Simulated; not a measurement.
# SbSc, a composed functional: a self-consistent calculation at fixed positions

Program: an electronic-structure code (development build), plane waves with its own PAW datasets. The cell is a known structure type with other elements put in, then strained and with its atoms displaced. It was generated, and needn't be a real material.

## Input

Lengths are in Å, energies in eV and positions fractional. Keys for the starting density, mixing and convergence are left out.

```yaml
crystal:
  lattice:
    - [0.014376, 3.084022, 3.07657]
    - [3.103038, -0.002952, 3.093898]
    - [3.097185, 3.095498, 0.0029]
  atoms:
    - { symbol: Sb, position: [0.513766, 0.501963, 0.477857] }
    - { symbol: Sc, position: [0.959333, 0.961794, 0.013813] }
kpoints:
  mp_grid: { grid: [5, 5, 5], shift: [0.5, 0.0, 0.5] }
magnetization:
  spin_polarized: false
scf:
  occupations: { method: fermi_dirac }
  lower_state_search: "off"
hamiltonian:
  pseudopotentials: { kind: paw }
  xc: { exchange: r2scan, correlation: pbe }
basis:
  ecutwfc: 500
```

## Result

- Free energy: -8641.2426 eV per cell, -4320.6213 eV per atom (its zero depends on the PAW datasets)
- Energy extrapolated to zero smearing: -8641.2410 eV per cell
- Valence electrons: 26
- k-points at the start of the run: 63
- Spin: not polarised

Electrons near each atom are the smooth valence density's integral over a sphere (radii in Å: Sb 1.40, Sc 1.40). The spheres may overlap, only waves up to 11 Å⁻¹ are summed, and the values aren't ionic charges.

| Atom | Electrons |
|---|---|
| Sb 1 | 13.24 |
| Sc 2 | 9.25 |

Long-wave Fourier components of the smooth valence density, as the integral over the cell of the density times exp(-iG·r), in electrons:

| h k l | d, Å | Re | Im |
|---|---|---|---|
| 0 1 0 | 3.577 | -3.35 | 1.84 |
| 1 1 1 | 3.573 | -3.72 | 2.44 |
| 0 0 1 | 3.568 | -3.06 | -2.05 |
| 1 0 0 | 3.551 | -3.31 | 2.70 |
| 0 1 1 | 3.093 | 15.3 | 2.13 |
| 1 0 1 | 3.091 | 15.4 | 1.55 |
| 1 1 0 | 3.084 | 14.6 | 2.12 |
| 1 2 1 | 2.191 | 10.1 | 2.95 |
| 1 1 2 | 2.189 | 10.7 | 2.61 |
| 0 1 -1 | 2.188 | 10.7 | 0.49 |
| 1 -1 0 | 2.183 | 11.0 | -0.41 |
| 2 1 1 | 2.178 | 9.98 | 2.51 |
| 1 0 -1 | 2.177 | 10.5 | 0.10 |
| 1 2 2 | 1.868 | -2.09 | 1.16 |

This state isn't known to be the ground state.
